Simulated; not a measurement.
# Sb3Ti2H, PBE: a self-consistent calculation at fixed positions

Program: an electronic-structure code (development build), plane waves with its own PAW datasets. The cell is a known structure type with other elements put in, then strained and with its atoms displaced. It was generated, and needn't be a real material.

## Input

Lengths are in Å, energies in eV and positions fractional. Keys for the starting density, mixing and convergence are left out.

```yaml
crystal:
  lattice:
    - [3.858569, 0.007824, 0.009787]
    - [0.007824, 3.855426, -0.001978]
    - [0.021561, -0.004358, 8.449806]
  atoms:
    - { symbol: Sb, position: [0.05668, 0.378687, 0.422143] }
    - { symbol: Sb, position: [0.502325, 0.993038, 0.63323] }
    - { symbol: Ti, position: [0.969676, 0.425418, 0.715536], spin: 1, spin_axis: [0.339, -0.36784, -0.8659] }
    - { symbol: Ti, position: [0.510922, 0.028865, 0.278118], spin: 1, spin_axis: [0.02845, -0.16375, 0.98609] }
    - { symbol: Sb, position: [0.482007, 0.549121, 0.022064] }
    - { symbol: H, position: [0.939823, 0.941755, 0.96567] }
kpoints:
  mp_grid: { grid: [5, 5, 2], shift: [0.0, 0.5, 0.5] }
magnetization:
  noncollinear: true
  spin_orbit: false
scf:
  occupations: { method: fermi_dirac }
hamiltonian:
  pseudopotentials: { kind: paw }
  xc: pbe
basis:
  ecutwfc: 420
```

## Result

- Free energy: -24467.0258 eV per cell, -4077.8376 eV per atom (its zero depends on the PAW datasets)
- Energy extrapolated to zero smearing: -24466.9488 eV per cell
- Valence electrons: 70
- k-points at the start of the run: 25
- Spin: spinor wavefunctions, with every site's spin moment under 0.01 μB

Electrons near each atom are the smooth valence density's integral over a sphere (radii in Å: Sb 1.40, Ti 1.40, H 0.66). The spheres may overlap, only waves up to 11 Å⁻¹ are summed, and the values aren't ionic charges.

| Atom | Electrons |
|---|---|
| Sb 1 | 13.39 |
| Sb 2 | 13.32 |
| Ti 3 | 10.95 |
| Ti 4 | 10.81 |
| Sb 5 | 13.00 |
| H 6 | 0.49 |

Long-wave Fourier components of the smooth valence density, as its integral over the cell times exp(-iG·r), in electrons:

| h k l | d, Å | Re | Im |
|---|---|---|---|
| 0 0 1 | 8.450 | -11.2 | 1.98 |
| 0 0 2 | 4.225 | -0.10 | -5.27 |
| 1 0 0 | 3.858 | -10.7 | -2.26 |
| 0 1 0 | 3.855 | -5.69 | -8.94 |
| 1 0 1 | 3.517 | -14.1 | 7.19 |
| 0 1 -1 | 3.509 | -7.74 | 12.8 |
| 0 1 1 | 3.506 | -9.91 | 7.53 |
| 1 0 -1 | 3.503 | -8.12 | -3.81 |
| 1 0 2 | 2.856 | 0.77 | 8.25 |
| 0 1 -2 | 2.849 | -17.3 | 9.48 |
| 0 1 2 | 2.846 | -7.27 | -2.58 |
| 1 0 -2 | 2.842 | -4.53 | -16.2 |
| 0 0 3 | 2.817 | 21.9 | -5.96 |
| 1 1 0 | 2.733 | -19.1 | -7.12 |

This state isn't known to be the ground state.
